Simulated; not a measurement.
# HfRb2F6, a composed functional: a self-consistent calculation at fixed positions

Program: an electronic-structure code (development build), plane waves with its own PAW datasets. The cell is a known structure type with other elements put in, at an estimated volume. It was generated, and needn't be a real material.

## Input

Lengths are in Å, energies in eV and positions fractional. Keys for the starting density, mixing and convergence are left out.

```yaml
crystal:
  lattice:
    - [3.122065, 5.407573, 0.0]
    - [-3.122065, 5.407573, 0.0]
    - [0.0, 0.0, 4.885861]
  atoms:
    - { symbol: Hf, position: [0.0, 0.0, 0.0] }
    - { symbol: Rb, position: [0.3333, 0.3334, 0.692] }
    - { symbol: Rb, position: [0.6667, 0.6666, 0.308] }
    - { symbol: F, position: [0.16, 0.68, 0.198] }
    - { symbol: F, position: [0.16, 0.16, 0.198] }
    - { symbol: F, position: [0.68, 0.16, 0.198] }
    - { symbol: F, position: [0.84, 0.32, 0.802] }
    - { symbol: F, position: [0.32, 0.84, 0.802] }
    - { symbol: F, position: [0.84, 0.84, 0.802] }
kpoints:
  mp_grid: { grid: [4, 4, 4], shift: [0.0, 0.0, 0.5] }
magnetization:
  spin_polarized: false
scf:
  occupations: { method: fermi_dirac }
  lower_state_search: "off"
hamiltonian:
  pseudopotentials: { kind: paw }
  xc: { exchange: { rpw86: 0.78, pbe: 0.22 }, correlation: lda }
basis:
  ecutwfc: 420
```

## Result

- Free energy: -27490.4982 eV per cell, -3054.4998 eV per atom (its zero depends on the PAW datasets)
- Energy extrapolated to zero smearing: -27490.4982 eV per cell
- Valence electrons: 86
- k-points at the start of the run: 20
- Spin: not polarised

Electrons near each atom are the smooth valence density's integral over a sphere (radii in Å: Hf 1.40, Rb 1.40, F 0.96). The spheres may overlap, only waves up to 11 Å⁻¹ are summed, and the values aren't ionic charges.

| Atom | Electrons |
|---|---|
| Hf 1 | 24.66 |
| Rb 2 | 7.44 |
| Rb 3 | 7.44 |
| F 4 | 6.76 |
| F 5 | 6.76 |
| F 6 | 6.76 |
| F 7 | 6.76 |
| F 8 | 6.76 |
| F 9 | 6.76 |

Long-wave Fourier components of the smooth valence density, as its integral over the cell times exp(-iG·r), in electrons:

| h k l | d, Å | Re | Im |
|---|---|---|---|
| 0 1 0 | 5.408 | 23.9 | 0.00 |
| 1 0 0 | 5.408 | 23.9 | 0.00 |
| 1 1 0 | 5.408 | 23.9 | 0.00 |
| 0 0 1 | 4.886 | 29.5 | 0.00 |
| 0 1 1 | 3.625 | 22.8 | 0.00 |
| 0 1 -1 | 3.625 | 24.1 | 0.00 |
| 1 0 1 | 3.625 | 22.8 | 0.00 |
| 1 0 -1 | 3.625 | 24.1 | 0.00 |
| 1 1 1 | 3.625 | 24.1 | 0.00 |
| 1 1 -1 | 3.625 | 22.8 | 0.00 |
| 1 2 0 | 3.122 | 15.3 | 0.00 |
| 1 -1 0 | 3.122 | 15.3 | 0.00 |
| 2 1 0 | 3.122 | 15.3 | 0.00 |
| 0 2 0 | 2.704 | -3.04 | 0.00 |

This state isn't known to be the ground state.
